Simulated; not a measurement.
# Ag4Cd4, a composed functional: a self-consistent calculation at fixed positions

Program: an electronic-structure code (development build), plane waves with its own PAW datasets. The cell is a known structure type with other elements put in, at an estimated volume, with no exact symmetry. It was generated, and needn't be a real material.

## Input

Lengths are in Å, energies in eV and positions fractional. Keys for the starting density, mixing and convergence are left out.

```yaml
crystal:
  lattice:
    - [6.72381702, 3.34363682, -0.05158815]
    - [-0.06080573, 6.8088861, -0.0073559]
    - [-0.0239546, -0.00367795, 3.39062779]
  atoms:
    - { symbol: Ag, position: [0.987614, 0.010779, 0.993045] }
    - { symbol: Ag, position: [0.985877, 0.503946, 0.999891] }
    - { symbol: Ag, position: [0.506871, 0.260265, 0.988336] }
    - { symbol: Ag, position: [0.49992, 0.750837, 0.00731] }
    - { symbol: Cd, position: [0.249514, 0.128091, 0.498831] }
    - { symbol: Cd, position: [0.249891, 0.623537, 0.515053] }
    - { symbol: Cd, position: [0.749257, 0.374944, 0.499987] }
    - { symbol: Cd, position: [0.759022, 0.859583, 0.49603] }
kpoints:
  mp_grid: { grid: [3, 3, 5], shift: [0.0, 0.0, 0.0] }
magnetization:
  spin_polarized: false
scf:
  occupations: { method: tetrahedron }
  lower_state_search: "off"
hamiltonian:
  pseudopotentials: { kind: paw }
  xc: { exchange: r2scan, correlation: pbe }
basis:
  ecutwfc: 500
```

## Result

- Free energy: -63486.2753 eV per cell, -7935.7844 eV per atom (its zero depends on the PAW datasets)
- Valence electrons: 156
- k-points at the start of the run: 23
- Spin: not polarised

Electrons near each atom are the smooth valence density's integral over a sphere (radii in Å: Ag 1.40, Cd 1.40). The spheres may overlap, only waves up to 11 Å⁻¹ are summed, and the values aren't ionic charges.

| Atom | Electrons |
|---|---|
| Ag 1 | 18.05 |
| Ag 2 | 18.08 |
| Ag 3 | 18.05 |
| Ag 4 | 18.05 |
| Cd 5 | 18.70 |
| Cd 6 | 18.71 |
| Cd 7 | 18.78 |
| Cd 8 | 18.74 |

Long-wave Fourier components of the smooth valence density, as its integral over the cell times exp(-iG·r), in electrons:

| h k l | d, Å | Re | Im |
|---|---|---|---|
| 1 0 0 | 6.753 | 0.91 | 3.61 |
| 0 1 0 | 6.124 | -2.69 | 0.10 |
| 1 1 0 | 6.036 | 1.02 | -1.14 |
| 1 -1 0 | 3.787 | 2.08 | -1.03 |
| 2 1 0 | 3.724 | -2.02 | -0.22 |
| 1 2 0 | 3.404 | -3.28 | -4.59 |
| 0 0 1 | 3.390 | -3.18 | 1.89 |
| 2 0 0 | 3.376 | -3.54 | 4.78 |
| 0 2 0 | 3.062 | -2.95 | -0.82 |
| 1 0 -1 | 3.047 | -2.24 | 2.44 |
| 2 2 0 | 3.018 | 1.59 | 4.76 |
| 1 0 1 | 3.013 | 0.64 | 2.81 |
| 0 1 1 | 2.971 | 1.25 | -1.75 |
| 1 1 -1 | 2.967 | 4.16 | -2.48 |

This state isn't known to be the ground state.
